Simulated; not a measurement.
# Eu6Pb2O2, PBE: a self-consistent calculation at fixed positions

Program: an electronic-structure code (development build), plane waves with its own PAW datasets. The cell is a known structure type with other elements put in, at an estimated volume. It was generated, and needn't be a real material. It carries a charge of -2 e.

## Input

Lengths are in Å, energies in eV and positions fractional. Keys for the starting density, mixing and convergence are left out.

```yaml
crystal:
  lattice:
    - [0.0, 7.39220631, 0.0]
    - [7.39220631, 0.0, 0.0]
    - [3.69610315, 3.69610315, -5.22729776]
  atoms:
    - { symbol: Eu, position: [0.25, 0.2312, 0.5] }
    - { symbol: Eu, position: [0.75, 0.7688, 0.5] }
    - { symbol: Eu, position: [0.25941, 0.25941, 0.98118] }
    - { symbol: Eu, position: [0.24059, 0.74059, 0.01882] }
    - { symbol: Eu, position: [0.74059, 0.74059, 0.01882] }
    - { symbol: Eu, position: [0.75941, 0.25941, 0.98118] }
    - { symbol: Pb, position: [0.25, 0.74967, 0.5] }
    - { symbol: Pb, position: [0.75, 0.25033, 0.5] }
    - { symbol: O, position: [0.0, 0.0, 0.0] }
    - { symbol: O, position: [0.5, 0.5, 0.0] }
kpoints:
  mp_grid: { grid: [3, 3, 4], shift: [0.0, 0.0, 0.5] }
magnetization:
  spin_polarized: true
scf:
  occupations: { method: fermi_dirac }
hamiltonian:
  pseudopotentials: { kind: paw }
  xc: pbe
total_charge: -2
basis:
  ecutwfc: 420
```

## Result

- Free energy: -77533.8219 eV per cell, -7753.3822 eV per atom (its zero depends on the PAW datasets)
- Energy extrapolated to zero smearing: -77533.7236 eV per cell
- Valence electrons: 144
- k-points at the start of the run: 18
- Spin: collinear
- Total spin moment of the cell: about 43.6 μB

Electrons near each atom are the smooth valence density's integral over a sphere (radii in Å: Eu 1.40, Pb 1.40, O 0.95). The spheres may overlap, only waves up to 11 Å⁻¹ are summed, and the values aren't ionic charges. The spin moments are the program's own, from other spheres that don't overlap.

| Atom | Electrons | Spin moment, μB |
|---|---|---|
| Eu 1 | 14.90 | 6.76 |
| Eu 2 | 14.90 | 6.76 |
| Eu 3 | 14.90 | 6.76 |
| Eu 4 | 14.90 | 6.76 |
| Eu 5 | 14.90 | 6.76 |
| Eu 6 | 14.90 | 6.76 |
| Pb 7 | 12.14 | -0.13 |
| Pb 8 | 12.14 | -0.13 |
| O 9 | 5.60 | -0.07 |
| O 10 | 5.60 | -0.07 |

Long-wave Fourier components of the smooth valence density, as the integral over the cell of the density times exp(-iG·r), in electrons:

| h k l | d, Å | Re | Im |
|---|---|---|---|
| 0 1 0 | 6.036 | -0.06 | 0.00 |
| 0 1 1 | 6.036 | 0.06 | 0.00 |
| 0 0 1 | 5.227 | 15.4 | 0.00 |
| 1 1 1 | 5.227 | 15.6 | 0.00 |
| 1 -1 0 | 5.227 | 15.6 | 0.00 |
| 1 1 0 | 3.696 | 5.60 | 0.00 |
| 1 1 2 | 3.696 | 5.61 | 0.00 |
| 1 -1 1 | 3.696 | 5.60 | 0.00 |
| 1 -1 -1 | 3.696 | 5.60 | 0.00 |
| 0 2 1 | 3.696 | 4.80 | 0.00 |
| 2 0 1 | 3.696 | 5.44 | 0.00 |
| 0 1 2 | 3.152 | 9.52 | 0.00 |
| 0 1 -1 | 3.152 | -9.52 | 0.00 |
| 1 -2 0 | 3.152 | 4.82 | 0.00 |

This state isn't known to be the ground state.
